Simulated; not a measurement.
# F6SrMnCs2, RPBE: a self-consistent calculation at fixed positions

Program: an electronic-structure code (development build), plane waves with its own PAW datasets. The cell is a known structure type with other elements put in, then strained and with its atoms displaced. It was generated, and needn't be a real material.

## Input

Lengths are in Å, energies in eV and positions fractional. Keys for the starting density, mixing and convergence are left out.

```yaml
crystal:
  lattice:
    - [-0.036064, 4.523026, 4.649269]
    - [4.457155, 0.007961, 4.605244]
    - [4.393564, 4.415409, 0.071553]
  atoms:
    - { symbol: F, position: [0.782147, 0.219375, 0.207646] }
    - { symbol: F, position: [0.256786, 0.752552, 0.205208] }
    - { symbol: F, position: [0.224076, 0.776512, 0.772548] }
    - { symbol: F, position: [0.781243, 0.22714, 0.798093] }
    - { symbol: F, position: [0.216149, 0.19297, 0.816875] }
    - { symbol: F, position: [0.731713, 0.796334, 0.247373] }
    - { symbol: Sr, position: [0.498275, 0.511272, 0.484962] }
    - { symbol: Mn, position: [0.988476, 0.976763, 0.0116] }
    - { symbol: Cs, position: [0.277165, 0.224364, 0.253931] }
    - { symbol: Cs, position: [0.742695, 0.74621, 0.751371] }
kpoints:
  mp_grid: { grid: [4, 4, 4], shift: [0.5, 0.0, 0.5] }
magnetization:
  spin_polarized: false
scf:
  occupations: { method: fermi_dirac }
  lower_state_search: "off"
hamiltonian:
  pseudopotentials: { kind: paw }
  xc: rpbe
basis:
  ecutwfc: 420
```

## Result

- Free energy: -23687.1023 eV per cell, -2368.7102 eV per atom (its zero depends on the PAW datasets)
- Energy extrapolated to zero smearing: -23686.9687 eV per cell
- Valence electrons: 85
- k-points at the start of the run: 32
- Spin: not polarised

Electrons near each atom are the smooth valence density's integral over a sphere (radii in Å: F 0.96, Sr 1.40, Mn 1.40, Cs 1.40). The spheres may overlap, only waves up to 11 Å⁻¹ are summed, and the values aren't ionic charges.

| Atom | Electrons |
|---|---|
| F 1 | 6.73 |
| F 2 | 6.73 |
| F 3 | 6.73 |
| F 4 | 6.74 |
| F 5 | 6.70 |
| F 6 | 6.73 |
| Sr 7 | 8.05 |
| Mn 8 | 15.00 |
| Cs 9 | 6.73 |
| Cs 10 | 6.73 |

Long-wave Fourier components of the smooth valence density, as its integral over the cell times exp(-iG·r), in electrons:

| h k l | d, Å | Re | Im |
|---|---|---|---|
| 1 0 0 | 5.267 | 8.42 | 0.84 |
| 1 1 1 | 5.208 | 14.6 | 1.49 |
| 0 1 0 | 5.200 | 14.0 | 2.68 |
| 0 0 1 | 5.101 | 14.9 | -2.05 |
| 1 1 0 | 4.590 | 22.0 | -1.19 |
| 1 0 1 | 4.463 | 22.0 | 3.14 |
| 0 1 1 | 4.442 | 21.6 | -2.09 |
| 2 1 1 | 3.242 | 12.3 | 2.86 |
| 1 2 1 | 3.203 | 12.5 | 2.58 |
| 1 -1 0 | 3.185 | 11.4 | 2.44 |
| 1 0 -1 | 3.182 | 12.5 | -3.47 |
| 0 1 -1 | 3.160 | 13.1 | -1.41 |
| 1 1 2 | 3.114 | 13.1 | -1.44 |
| 2 1 0 | 2.773 | 4.59 | 1.37 |

This state isn't known to be the ground state.
